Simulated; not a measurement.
# NiN2C2S, r2SCAN: a self-consistent calculation at fixed positions

Program: an electronic-structure code (development build), plane waves with its own PAW datasets. The cell is a crystal's, with a point defect. It was generated, and needn't be a real material.

## Input

Lengths are in Å, energies in eV and positions fractional. Keys for the starting density, mixing and convergence are left out.

```yaml
crystal:
  lattice:
    - [-0.011757, 3.568527, 0.032654]
    - [5.306856, -1.801331, 0.025726]
    - [1.823741, -0.059053, -5.895762]
  atoms:
    - { symbol: Ni, position: [0.009345, 0.998513, 0.999995] }
    - { symbol: "N", position: [0.869995, 0.739874, 0.822857] }
    - { symbol: "N", position: [0.119972, 0.268545, 0.167976] }
    - { symbol: C, position: [0.769581, 0.525878, 0.795551] }
    - { symbol: C, position: [0.236798, 0.472373, 0.212675] }
    - { symbol: S, position: [0.627685, 0.241604, 0.74703] }
kpoints:
  mp_grid: { grid: [5, 4, 3], shift: [0.0, 0.0, 0.5] }
magnetization:
  spin_polarized: false
scf:
  occupations: { method: fermi_dirac, width: 0.0742 }
  lower_state_search: "off"
hamiltonian:
  pseudopotentials: { kind: paw }
  xc: r2scan
basis:
  ecutwfc: 500
```

## Result

- Free energy: -8019.9640 eV per cell, -1336.6607 eV per atom (its zero depends on the PAW datasets)
- Energy extrapolated to zero smearing: -8019.9129 eV per cell
- Valence electrons: 42
- k-points at the start of the run: 31
- Spin: not polarised

Electrons near each atom are the smooth valence density's integral over a sphere (radii in Å: Ni 1.38, N 1.02, C 1.06, S 1.32). The spheres may overlap, only waves up to 11 Å⁻¹ are summed, and the values aren't ionic charges.

| Atom | Electrons |
|---|---|
| Ni 1 | 17.39 |
| N 2 | 5.27 |
| N 3 | 5.29 |
| C 4 | 4.77 |
| C 5 | 4.34 |
| S 6 | 5.65 |

Long-wave Fourier components of the smooth valence density, as its integral over the cell times exp(-iG·r), in electrons:

| h k l | d, Å | Re | Im |
|---|---|---|---|
| 0 0 1 | 5.909 | 22.3 | 4.66 |
| 0 1 0 | 5.077 | 9.04 | -4.32 |
| 0 1 1 | 4.553 | 9.35 | 0.60 |
| 0 1 -1 | 3.397 | 16.8 | -0.56 |
| 1 -1 0 | 3.367 | 16.8 | -2.52 |
| 1 0 0 | 3.365 | 17.7 | 1.35 |
| 1 -1 -1 | 3.079 | 4.96 | 0.93 |
| 1 0 1 | 3.028 | 5.50 | -2.44 |
| 0 0 2 | 2.955 | 3.47 | 0.06 |
| 0 1 2 | 2.949 | 11.5 | 2.30 |
| 1 0 -1 | 2.831 | 25.0 | 0.69 |
| 1 -1 1 | 2.793 | 24.7 | -2.07 |
| 0 2 1 | 2.622 | 13.1 | -1.85 |
| 0 2 0 | 2.538 | 8.21 | 0.13 |

This state isn't known to be the ground state.
